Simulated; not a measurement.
# CB2TbNi2Co2Sb2S2, a composed functional: a self-consistent calculation at fixed positions

Program: an electronic-structure code (development build), plane waves with its own PAW datasets. The cell is a stack of two films. It was generated, and needn't be a real material.

## Input

Lengths are in Å, energies in eV and positions fractional. Keys for the starting density, mixing and convergence are left out.

```yaml
crystal:
  lattice:
    - [6.682633, 0.021994, -0.065561]
    - [0.417338, 3.513136, 0.051728]
    - [-0.077149, 0.125529, 7.82832]
  atoms:
    - { symbol: C, position: [0.005816, 0.65022, 0.306698] }
    - { symbol: B, position: [0.525007, 0.88246, 0.104201] }
    - { symbol: B, position: [0.13973, 0.577464, 0.155653] }
    - { symbol: Tb, position: [0.834226, 0.21916, 0.128489] }
    - { symbol: Ni, position: [0.418714, 0.438556, 0.21609] }
    - { symbol: Ni, position: [0.248255, 0.024162, 0.045596] }
    - { symbol: Co, position: [0.935263, 0.72952, 0.823867] }
    - { symbol: Co, position: [0.434482, 0.228177, 0.518954] }
    - { symbol: Sb, position: [0.309962, 0.734448, 0.69402] }
    - { symbol: Sb, position: [0.808897, 0.229356, 0.652184] }
    - { symbol: S, position: [0.569892, 0.726559, 0.92114] }
    - { symbol: S, position: [0.070461, 0.231653, 0.425578] }
kpoints:
  mp_grid: { grid: [3, 5, 3], shift: [0.5, 0.5, 0.5] }
magnetization:
  spin_polarized: false
scf:
  occupations: { method: fermi_dirac, width: 0.0252 }
  lower_state_search: "off"
hamiltonian:
  pseudopotentials: { kind: paw }
  xc:
    exchange: { pbe: { weight: 1.0, kappa: 0.91, mu: 0.1866 } }
    correlation: pbesol
basis:
  ecutwfc: 420
```

## Result

- Free energy: -47103.8415 eV per cell, -3925.3201 eV per atom (its zero depends on the PAW datasets)
- Energy extrapolated to zero smearing: -47103.8002 eV per cell
- Valence electrons: 141
- k-points at the start of the run: 23
- Spin: not polarised

Electrons near each atom are the smooth valence density's integral over a sphere (radii in Å: C 1.06, B 1.15, Tb 1.40, Ni 1.38, Co 1.39, Sb 1.40, S 1.32). The spheres may overlap, only waves up to 11 Å⁻¹ are summed, and the values aren't ionic charges.

| Atom | Electrons |
|---|---|
| C 1 | 4.11 |
| B 2 | 3.67 |
| B 3 | 3.39 |
| Tb 4 | 17.07 |
| Ni 5 | 18.01 |
| Ni 6 | 18.04 |
| Co 7 | 16.83 |
| Co 8 | 16.74 |
| Sb 9 | 13.29 |
| Sb 10 | 13.32 |
| S 11 | 5.95 |
| S 12 | 5.70 |

Long-wave Fourier components of the smooth valence density, as its integral over the cell times exp(-iG·r), in electrons:

| h k l | d, Å | Re | Im |
|---|---|---|---|
| 0 0 1 | 7.824 | 13.0 | -1.06 |
| 1 0 0 | 6.632 | -3.43 | -12.3 |
| 1 0 -1 | 5.118 | 21.5 | -10.8 |
| 1 0 1 | 5.002 | 3.48 | 12.5 |
| 0 0 2 | 3.912 | -6.54 | -33.2 |
| 0 1 0 | 3.510 | 1.95 | -16.1 |
| 1 0 -2 | 3.405 | -5.79 | -22.9 |
| 1 0 2 | 3.336 | -12.8 | 2.57 |
| 2 0 0 | 3.316 | -1.20 | 48.2 |
| 1 1 0 | 3.272 | 18.3 | 7.88 |
| 0 1 1 | 3.242 | -15.7 | 22.3 |
| 0 1 -1 | 3.165 | 34.1 | 7.31 |
| 2 0 -1 | 3.079 | -11.1 | 1.81 |
| 1 1 1 | 3.038 | 2.15 | -22.8 |

This state isn't known to be the ground state.
